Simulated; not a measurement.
# AuO2Er2, PBE: a self-consistent calculation at fixed positions

Program: an electronic-structure code (development build), plane waves with its own PAW datasets. The cell is a known structure type with other elements put in, then strained and with its atoms displaced. It was generated, and needn't be a real material.

## Input

Lengths are in Å, energies in eV and positions fractional. Keys for the starting density, mixing and convergence are left out.

```yaml
crystal:
  lattice:
    - [-0.059058, 3.842103, -0.114539]
    - [3.804322, -0.059058, -0.034112]
    - [1.926806, 2.073426, -5.992359]
  atoms:
    - { symbol: Au, position: [0.055621, 0.027321, 0.933233] }
    - { symbol: O, position: [0.239727, 0.75718, 0.51705] }
    - { symbol: O, position: [0.722975, 0.257973, 0.50006] }
    - { symbol: Er, position: [0.370094, 0.363685, 0.270471] }
    - { symbol: Er, position: [0.623269, 0.714312, 0.679916] }
kpoints:
  mp_grid: { grid: [5, 5, 3], shift: [0.5, 0.0, 0.0] }
magnetization:
  spin_polarized: false
scf:
  occupations: { method: fermi_dirac }
  lower_state_search: "off"
hamiltonian:
  pseudopotentials: { kind: paw }
  xc: pbe
basis:
  ecutwfc: 420
```

## Result

- Free energy: -38461.8542 eV per cell, -7692.3708 eV per atom (its zero depends on the PAW datasets)
- Energy extrapolated to zero smearing: -38461.3114 eV per cell
- Valence electrons: 75
- k-points at the start of the run: 38
- Spin: not polarised

Electrons near each atom are the smooth valence density's integral over a sphere (radii in Å: Au 1.40, O 0.95, Er 1.40). The spheres may overlap, only waves up to 11 Å⁻¹ are summed, and the values aren't ionic charges.

| Atom | Electrons |
|---|---|
| Au 1 | 17.84 |
| O 2 | 5.70 |
| O 3 | 5.72 |
| Er 4 | 19.98 |
| Er 5 | 20.44 |

Long-wave Fourier components of the smooth valence density, as its integral over the cell times exp(-iG·r), in electrons:

| h k l | d, Å | Re | Im |
|---|---|---|---|
| 0 0 1 | 5.909 | -6.81 | 5.74 |
| 1 0 1 | 3.715 | -0.94 | -1.83 |
| 0 1 1 | 3.640 | -10.9 | 5.50 |
| 0 1 0 | 3.599 | -0.86 | 1.28 |
| 1 0 0 | 3.584 | -10.4 | -5.14 |
| 0 0 2 | 2.955 | -6.45 | 0.19 |
| 1 0 2 | 2.836 | 34.3 | 14.1 |
| 0 1 2 | 2.763 | 33.1 | 8.16 |
| 1 -1 0 | 2.744 | 27.3 | 3.52 |
| 0 1 -1 | 2.710 | 33.9 | -16.3 |
| 1 0 -1 | 2.668 | 30.9 | -10.5 |
| 1 1 1 | 2.658 | 28.7 | -2.99 |
| 1 -1 1 | 2.517 | 4.37 | -2.68 |
| 1 1 2 | 2.477 | 10.8 | 2.12 |

This state isn't known to be the ground state.
